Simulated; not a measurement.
# Nb4Cr4N4, a composed functional: a self-consistent calculation at fixed positions

Program: an electronic-structure code (development build), plane waves with its own PAW datasets. The cell is strained, with displaced atoms. It was generated, and needn't be a real material.

## Input

Lengths are in Å, energies in eV and positions fractional. Keys for the starting density, mixing and convergence are left out.

```yaml
crystal:
  lattice:
    - [4.197636, 0.002624, 0.00466]
    - [0.002624, 4.150543, -0.075081]
    - [0.008007, -0.129022, 7.377618]
  atoms:
    - { symbol: Nb, position: [0.998921, 0.491421, 0.661028] }
    - { symbol: Nb, position: [0.484797, 0.029793, 0.671044] }
    - { symbol: Nb, position: [0.97551, 0.047482, 0.361373] }
    - { symbol: Nb, position: [0.542263, 0.475942, 0.32194] }
    - { symbol: Cr, position: [0.013288, 0.970676, 0.892535] }
    - { symbol: Cr, position: [0.507958, 0.487304, 0.906719] }
    - { symbol: Cr, position: [0.969401, 0.423391, 0.076371] }
    - { symbol: Cr, position: [0.496406, 0.027148, 0.086999] }
    - { symbol: "N", position: [0.001999, 0.987874, 0.639553] }
    - { symbol: "N", position: [0.556412, 0.455603, 0.621791] }
    - { symbol: "N", position: [0.981919, 0.507135, 0.356366] }
    - { symbol: "N", position: [0.521209, 0.993724, 0.347854] }
kpoints:
  mp_grid: { grid: [4, 4, 3], shift: [0.5, 0.5, 0.5] }
magnetization:
  spin_polarized: false
scf:
  occupations: { method: fermi_dirac }
  lower_state_search: "off"
hamiltonian:
  pseudopotentials: { kind: paw }
  xc: { exchange: rpw86, correlation: pbe }
basis:
  ecutwfc: 420
```

## Result

- Free energy: -33529.1606 eV per cell, -2794.0967 eV per atom (its zero depends on the PAW datasets)
- Energy extrapolated to zero smearing: -33529.0816 eV per cell
- Valence electrons: 128
- k-points at the start of the run: 24
- Spin: not polarised

Electrons near each atom are the smooth valence density's integral over a sphere (radii in Å: Nb 1.40, Cr 1.40, N 1.02). The spheres may overlap, only waves up to 11 Å⁻¹ are summed, and the values aren't ionic charges.

| Atom | Electrons |
|---|---|
| Nb 1 | 12.26 |
| Nb 2 | 12.28 |
| Nb 3 | 12.39 |
| Nb 4 | 12.35 |
| Cr 5 | 14.25 |
| Cr 6 | 13.99 |
| Cr 7 | 14.01 |
| Cr 8 | 14.08 |
| N 9 | 5.39 |
| N 10 | 5.40 |
| N 11 | 5.38 |
| N 12 | 5.32 |

Long-wave Fourier components of the smooth valence density, as the integral over the cell of the density times exp(-iG·r), in electrons:

| h k l | d, Å | Re | Im |
|---|---|---|---|
| 0 0 1 | 7.374 | 7.79 | 2.62 |
| 1 0 0 | 4.198 | 0.27 | 6.94 |
| 0 1 0 | 4.149 | 0.66 | -12.7 |
| 0 0 2 | 3.687 | 0.00 | 2.14 |
| 0 1 -1 | 3.672 | 3.76 | -2.93 |
| 1 0 1 | 3.651 | 1.88 | 1.13 |
| 1 0 -1 | 3.644 | -7.23 | -4.34 |
| 0 1 1 | 3.562 | -5.06 | -0.35 |
| 1 1 0 | 2.953 | 2.06 | -4.72 |
| 1 -1 0 | 2.949 | -1.42 | -6.53 |
| 0 1 -2 | 2.806 | 4.48 | -1.86 |
| 1 0 2 | 2.773 | 1.53 | 2.00 |
| 1 0 -2 | 2.767 | 3.22 | -2.25 |
| 1 1 -1 | 2.764 | 3.71 | -8.99 |

This state isn't known to be the ground state. Spin polarisation was switched off, and a magnetic state may lie much lower.
